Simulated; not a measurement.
# Si4O2, PBEsol: a self-consistent calculation at fixed positions

Program: an electronic-structure code (development build), plane waves with its own PAW datasets. The cell is a known structure type with other elements put in, at an estimated volume. It was generated, and needn't be a real material.

## Input

Lengths are in Å, energies in eV and positions fractional. Keys for the starting density, mixing and convergence are left out.

```yaml
crystal:
  lattice:
    - [3.591437, 0.0, 0.0]
    - [-1.795719, 3.110279, 0.0]
    - [0.0, 0.0, 8.797088]
  atoms:
    - { symbol: Si, position: [0.0, 0.0, 0.38] }
    - { symbol: Si, position: [0.0, 0.0, 0.62] }
    - { symbol: Si, position: [0.6667, 0.3333, 0.023] }
    - { symbol: Si, position: [0.3333, 0.6667, 0.977] }
    - { symbol: O, position: [0.6667, 0.3333, 0.306] }
    - { symbol: O, position: [0.3333, 0.6667, 0.694] }
kpoints:
  mp_grid: { grid: [6, 6, 2], shift: [0.0, 0.0, 0.0] }
magnetization:
  spin_polarized: false
scf:
  occupations: { method: fermi_dirac, width: 0.0553 }
  lower_state_search: "off"
hamiltonian:
  pseudopotentials: { kind: paw }
  xc: pbesol
basis:
  ecutwfc: 420
```

## Result

- Free energy: -3601.6790 eV per cell, -600.2798 eV per atom (its zero depends on the PAW datasets)
- Energy extrapolated to zero smearing: -3601.6677 eV per cell
- Valence electrons: 28
- k-points at the start of the run: 26
- Spin: not polarised

Electrons near each atom are the smooth valence density's integral over a sphere (radii in Å: Si 1.40, O 0.95). The spheres may overlap, only waves up to 11 Å⁻¹ are summed, and the values aren't ionic charges.

| Atom | Electrons |
|---|---|
| Si 1 | 3.23 |
| Si 2 | 3.23 |
| Si 3 | 3.91 |
| Si 4 | 3.91 |
| O 5 | 5.45 |
| O 6 | 5.45 |

Long-wave Fourier components of the smooth valence density, as its integral over the cell times exp(-iG·r), in electrons:

| h k l | d, Å | Re | Im |
|---|---|---|---|
| 0 0 1 | 8.797 | -2.09 | 0.00 |
| 0 0 2 | 4.399 | -3.27 | 0.00 |
| 0 1 0 | 3.110 | -3.52 | 0.00 |
| 1 0 0 | 3.110 | -3.52 | 0.00 |
| 1 -1 0 | 3.110 | -3.52 | 0.00 |
| 0 1 1 | 2.932 | -8.18 | 0.00 |
| 0 1 -1 | 2.932 | 6.29 | 0.00 |
| 1 0 1 | 2.932 | 6.29 | 0.00 |
| 1 0 -1 | 2.932 | -8.18 | 0.00 |
| 1 -1 1 | 2.932 | -8.17 | 0.00 |
| 1 -1 -1 | 2.932 | 6.29 | 0.00 |
| 0 0 3 | 2.932 | 10.3 | 0.00 |
| 1 0 2 | 2.539 | -1.61 | 0.00 |
| 1 0 -2 | 2.539 | 6.72 | 0.00 |

This state isn't known to be the ground state.
